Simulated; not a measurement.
# S6N4O4I, PBE: a self-consistent calculation at fixed positions

Program: an electronic-structure code (development build), plane waves with its own PAW datasets. The cell is a crystal's, with a point defect. It was generated, and needn't be a real material.

## Input

Lengths are in Å, energies in eV and positions fractional. Keys for the starting density, mixing and convergence are left out.

```yaml
crystal:
  lattice:
    - [-0.03849, 4.788524, -0.033093]
    - [8.478617, -2.463818, -0.0055]
    - [0.891677, 0.040976, -6.835548]
  atoms:
    - { symbol: S, position: [0.886878, 0.307417, 0.838714] }
    - { symbol: S, position: [0.564951, 0.699115, 0.576275] }
    - { symbol: S, position: [0.089845, 0.672462, 0.123487] }
    - { symbol: S, position: [0.42406, 0.291642, 0.359965] }
    - { symbol: "N", position: [0.678431, 0.120696, 0.791472] }
    - { symbol: "N", position: [0.590489, 0.861307, 0.719564] }
    - { symbol: "N", position: [0.318414, 0.873912, 0.231902] }
    - { symbol: "N", position: [0.423468, 0.148934, 0.279588] }
    - { symbol: O, position: [0.186477, 0.336941, 0.903285] }
    - { symbol: O, position: [0.907085, 0.639683, 0.618104] }
    - { symbol: O, position: [0.793971, 0.653265, 0.135922] }
    - { symbol: O, position: [0.172273, 0.35276, 0.402488] }
    - { symbol: S, position: [0.90943, 0.014457, 0.732766] }
    - { symbol: S, position: [0.091238, 0.991261, 0.282679] }
    - { symbol: I, position: [0.170256, 0.490254, 0.604178] }
kpoints:
  mp_grid: { grid: [4, 2, 3], shift: [0.5, 0.0, 0.5] }
magnetization:
  spin_polarized: false
scf:
  occupations: { method: fermi_dirac }
  lower_state_search: "off"
hamiltonian:
  pseudopotentials: { kind: paw }
  xc: pbe
basis:
  ecutwfc: 420
```

## Result

- Free energy: -16709.0570 eV per cell, -1113.9371 eV per atom (its zero depends on the PAW datasets)
- Energy extrapolated to zero smearing: -16708.9784 eV per cell
- Valence electrons: 97
- k-points at the start of the run: 12
- Spin: not polarised

Electrons near each atom are the smooth valence density's integral over a sphere (radii in Å: S 1.32, N 1.02, O 0.95, I 1.40). The spheres may overlap, only waves up to 11 Å⁻¹ are summed, and the values aren't ionic charges.

| Atom | Electrons |
|---|---|
| S 1 | 7.04 |
| S 2 | 5.72 |
| S 3 | 6.71 |
| S 4 | 7.43 |
| N 5 | 4.91 |
| N 6 | 4.80 |
| N 7 | 4.63 |
| N 8 | 5.27 |
| O 9 | 5.90 |
| O 10 | 5.57 |
| O 11 | 5.96 |
| O 12 | 5.99 |
| S 13 | 5.79 |
| S 14 | 5.60 |
| I 15 | 15.65 |

Long-wave Fourier components of the smooth valence density, as its integral over the cell times exp(-iG·r), in electrons:

| h k l | d, Å | Re | Im |
|---|---|---|---|
| 0 1 0 | 8.384 | -13.1 | -1.79 |
| 0 0 1 | 6.833 | -15.2 | 7.92 |
| 0 1 1 | 5.677 | 12.7 | -8.48 |
| 0 1 -1 | 4.984 | 8.07 | 6.62 |
| 1 -1 0 | 4.626 | -1.96 | 11.7 |
| 1 0 0 | 4.582 | 11.4 | -12.4 |
| 0 2 0 | 4.192 | 0.57 | 0.04 |
| 1 0 1 | 3.896 | -10.4 | 15.9 |
| 1 -1 -1 | 3.872 | 23.8 | -2.05 |
| 0 2 1 | 3.804 | -10.9 | 6.82 |
| 1 -1 1 | 3.790 | -27.0 | -14.6 |
| 1 0 -1 | 3.721 | 11.2 | 3.15 |
| 1 -2 0 | 3.669 | -7.53 | -7.89 |
| 1 1 0 | 3.604 | -23.2 | 11.4 |

This state isn't known to be the ground state.
